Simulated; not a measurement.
# F3KMn, r2SCAN: a self-consistent calculation at fixed positions

Program: an electronic-structure code (development build), plane waves with its own PAW datasets. The cell is strained, with displaced atoms. It was generated, and needn't be a real material.

## Input

Lengths are in Å, energies in eV and positions fractional. Keys for the starting density, mixing and convergence are left out.

```yaml
crystal:
  lattice:
    - [4.292891, -0.000293, 0.000991]
    - [-0.000293, 4.28343, 3.2e-05]
    - [0.000991, 3.2e-05, 4.283577]
  atoms:
    - { symbol: F, position: [0.49687, 0.004137, 0.993665] }
    - { symbol: F, position: [0.001744, 0.495867, 0.998976] }
    - { symbol: F, position: [0.005992, 0.999601, 0.505948] }
    - { symbol: K, position: [0.505471, 0.511822, 0.510848] }
    - { symbol: Mn, position: [0.997082, 0.007107, 0.009673] }
kpoints:
  mp_grid: { grid: [4, 4, 4], shift: [0.5, 0.5, 0.5] }
magnetization:
  spin_polarized: false
scf:
  occupations: { method: fermi_dirac }
  lower_state_search: "off"
hamiltonian:
  pseudopotentials: { kind: paw }
  xc: r2scan
basis:
  ecutwfc: 500
```

## Result

- Free energy: -7877.9441 eV per cell, -1575.5888 eV per atom (its zero depends on the PAW datasets)
- Energy extrapolated to zero smearing: -7877.8387 eV per cell
- Valence electrons: 45
- k-points at the start of the run: 32
- Spin: not polarised

Electrons near each atom are the smooth valence density's integral over a sphere (radii in Å: F 0.96, K 1.40, Mn 1.40). The spheres may overlap, only waves up to 11 Å⁻¹ are summed, and the values aren't ionic charges.

| Atom | Electrons |
|---|---|
| F 1 | 6.70 |
| F 2 | 6.70 |
| F 3 | 6.70 |
| K 4 | 7.81 |
| Mn 5 | 14.08 |

Long-wave Fourier components of the smooth valence density, as its integral over the cell times exp(-iG·r), in electrons:

| h k l | d, Å | Re | Im |
|---|---|---|---|
| 1 0 0 | 4.293 | 11.9 | 0.01 |
| 0 0 1 | 4.284 | 11.9 | 0.24 |
| 0 1 0 | 4.283 | 12.0 | -0.38 |
| 1 0 1 | 3.033 | 9.89 | -0.91 |
| 1 -1 0 | 3.032 | 9.88 | 0.59 |
| 1 1 0 | 3.032 | 9.86 | -1.07 |
| 1 0 -1 | 3.031 | 9.86 | 1.02 |
| 0 1 1 | 3.029 | 9.79 | -1.74 |
| 0 1 -1 | 3.029 | 9.89 | -0.56 |
| 1 -1 1 | 2.475 | -9.54 | 0.25 |
| 1 1 1 | 2.475 | -9.54 | 0.00 |
| 1 -1 -1 | 2.475 | -9.62 | 0.90 |
| 1 1 -1 | 2.474 | -9.58 | 0.65 |
| 2 0 0 | 2.146 | 24.3 | -0.17 |

This state isn't known to be the ground state.
